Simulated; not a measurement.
# O2TiCs2, a composed functional: a self-consistent calculation at fixed positions

Program: an electronic-structure code (development build), plane waves with its own PAW datasets. The cell is a known structure type with other elements put in, at an estimated volume. It was generated, and needn't be a real material.

## Input

Lengths are in Å, energies in eV and positions fractional. Keys for the starting density, mixing and convergence are left out.

```yaml
crystal:
  lattice:
    - [0.0, 4.272842, 0.0]
    - [4.272842, 0.0, 0.0]
    - [2.136421, 2.136421, -7.126314]
  atoms:
    - { symbol: O, position: [0.136, 0.136, 0.728] }
    - { symbol: O, position: [0.864, 0.864, 0.272] }
    - { symbol: Ti, position: [0.0, 0.0, 0.0], spin: 1.0 }
    - { symbol: Cs, position: [0.343, 0.343, 0.314] }
    - { symbol: Cs, position: [0.657, 0.657, 0.686] }
kpoints:
  mp_grid: { grid: [3, 3, 2], shift: [0, 0, 0] }
magnetization:
  spin_polarized: true
scf:
  occupations: { method: fermi_dirac }
hamiltonian:
  pseudopotentials: { kind: paw }
  xc:
    exchange: pbe
    correlation: pbe
    exx: { coeff: 0.146, omega: 0.151 }
basis:
  ecutwfc: 420
```

## Result

The hybrid ran on the mesh above. Its free energy and density were then corrected to a 5×5×3 mesh, by adding the change that a PBE run showed between the two meshes.

- Free energy: -14982.8338 eV per cell, -2996.5668 eV per atom (its zero depends on the PAW datasets)
- Valence electrons: 42
- Spin: collinear
- Total spin moment of the cell: about 1.9 μB

Electrons near each atom are the smooth valence density's integral over a sphere (radii in Å: O 0.95, Ti 1.40, Cs 1.40). The spheres may overlap, only waves up to 11 Å⁻¹ are summed, and the values aren't ionic charges. The spin moments are the program's own, from other spheres that don't overlap.

| Atom | Electrons | Spin moment, μB |
|---|---|---|
| O 1 | 5.61 | -0.07 |
| O 2 | 5.61 | -0.07 |
| Ti 3 | 11.02 | 0.83 |
| Cs 4 | 6.72 | 0.03 |
| Cs 5 | 6.72 | 0.03 |

Long-wave Fourier components of the smooth valence density, as its integral over the cell times exp(-iG·r), in electrons:

| h k l | d, Å | Re | Im |
|---|---|---|---|
| 0 0 1 | 7.126 | 3.36 | 0.00 |
| 0 1 0 | 4.093 | 10.5 | 0.00 |
| 0 1 1 | 4.093 | 10.5 | 0.00 |
| 1 0 0 | 4.093 | 10.5 | 0.00 |
| 1 0 1 | 4.093 | 10.5 | 0.00 |
| 0 0 2 | 3.563 | -7.48 | 0.00 |
| 0 1 2 | 3.177 | 6.16 | 0.00 |
| 0 1 -1 | 3.177 | 6.16 | 0.00 |
| 1 0 2 | 3.177 | 6.16 | 0.00 |
| 1 0 -1 | 3.177 | 6.16 | 0.00 |
| 1 1 1 | 3.021 | 22.6 | 0.00 |
| 1 -1 0 | 3.021 | 22.6 | 0.00 |
| 1 1 0 | 2.782 | 3.66 | 0.00 |
| 1 1 2 | 2.782 | 3.66 | 0.00 |

This state isn't known to be the ground state.
